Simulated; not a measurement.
# Cl6Ru2, r2SCAN: a self-consistent calculation at fixed positions

Program: an electronic-structure code (development build), plane waves with its own PAW datasets. The cell is strained, with displaced atoms. It was generated, and needn't be a real material.

## Input

Lengths are in Å, energies in eV and positions fractional. Keys for the starting density, mixing and convergence are left out.

```yaml
crystal:
  lattice:
    - [6.201762, 0.049539, -0.191495]
    - [-3.057979, 5.080298, 0.110637]
    - [-0.176738, 0.015867, 5.727712]
  atoms:
    - { symbol: Cl, position: [0.305974, 0.988969, 0.2395] }
    - { symbol: Cl, position: [0.304695, 0.300097, 0.736883] }
    - { symbol: Cl, position: [0.998298, 0.308812, 0.234194] }
    - { symbol: Cl, position: [0.682167, 0.01401, 0.747656] }
    - { symbol: Cl, position: [0.674378, 0.667171, 0.242092] }
    - { symbol: Cl, position: [0.978542, 0.67773, 0.739925] }
    - { symbol: Ru, position: [0.97261, 0.984573, 0.020856] }
    - { symbol: Ru, position: [0.988545, 0.979389, 0.490839] }
kpoints:
  mp_grid: { grid: [4, 4, 3], shift: [0.5, 0.5, 0.0] }
magnetization:
  spin_polarized: false
scf:
  occupations: { method: fermi_dirac }
  lower_state_search: "off"
hamiltonian:
  pseudopotentials: { kind: paw }
  xc: r2scan
basis:
  ecutwfc: 500
```

## Result

- Free energy: -18288.0330 eV per cell, -2286.0041 eV per atom (its zero depends on the PAW datasets)
- Energy extrapolated to zero smearing: -18287.9531 eV per cell
- Valence electrons: 74
- k-points at the start of the run: 24
- Spin: not polarised

Electrons near each atom are the smooth valence density's integral over a sphere (radii in Å: Cl 1.28, Ru 1.40). The spheres may overlap, only waves up to 11 Å⁻¹ are summed, and the values aren't ionic charges.

| Atom | Electrons |
|---|---|
| Cl 1 | 6.22 |
| Cl 2 | 6.22 |
| Cl 3 | 6.31 |
| Cl 4 | 6.19 |
| Cl 5 | 6.31 |
| Cl 6 | 6.31 |
| Ru 7 | 15.26 |
| Ru 8 | 15.23 |

Long-wave Fourier components of the smooth valence density, as the integral over the cell of the density times exp(-iG·r), in electrons:

| h k l | d, Å | Re | Im |
|---|---|---|---|
| 0 0 1 | 5.719 | 0.21 | -2.51 |
| 1 0 0 | 5.334 | 28.7 | 3.56 |
| 1 -1 0 | 5.256 | 28.6 | -0.51 |
| 0 1 0 | 5.104 | 28.1 | 2.20 |
| 1 0 -1 | 4.002 | 0.24 | 3.36 |
| 1 -1 -1 | 3.982 | -0.83 | 4.28 |
| 0 1 1 | 3.821 | 1.06 | -2.16 |
| 1 0 1 | 3.807 | -0.45 | -0.67 |
| 0 1 -1 | 3.796 | -0.72 | 1.21 |
| 1 -1 1 | 3.767 | -0.02 | -0.44 |
| 2 -1 0 | 3.096 | 9.84 | 1.84 |
| 1 1 0 | 3.003 | 8.79 | 3.26 |
| 1 -2 0 | 2.962 | 7.60 | -1.71 |
| 0 0 2 | 2.860 | -1.41 | -3.82 |

This state isn't known to be the ground state.
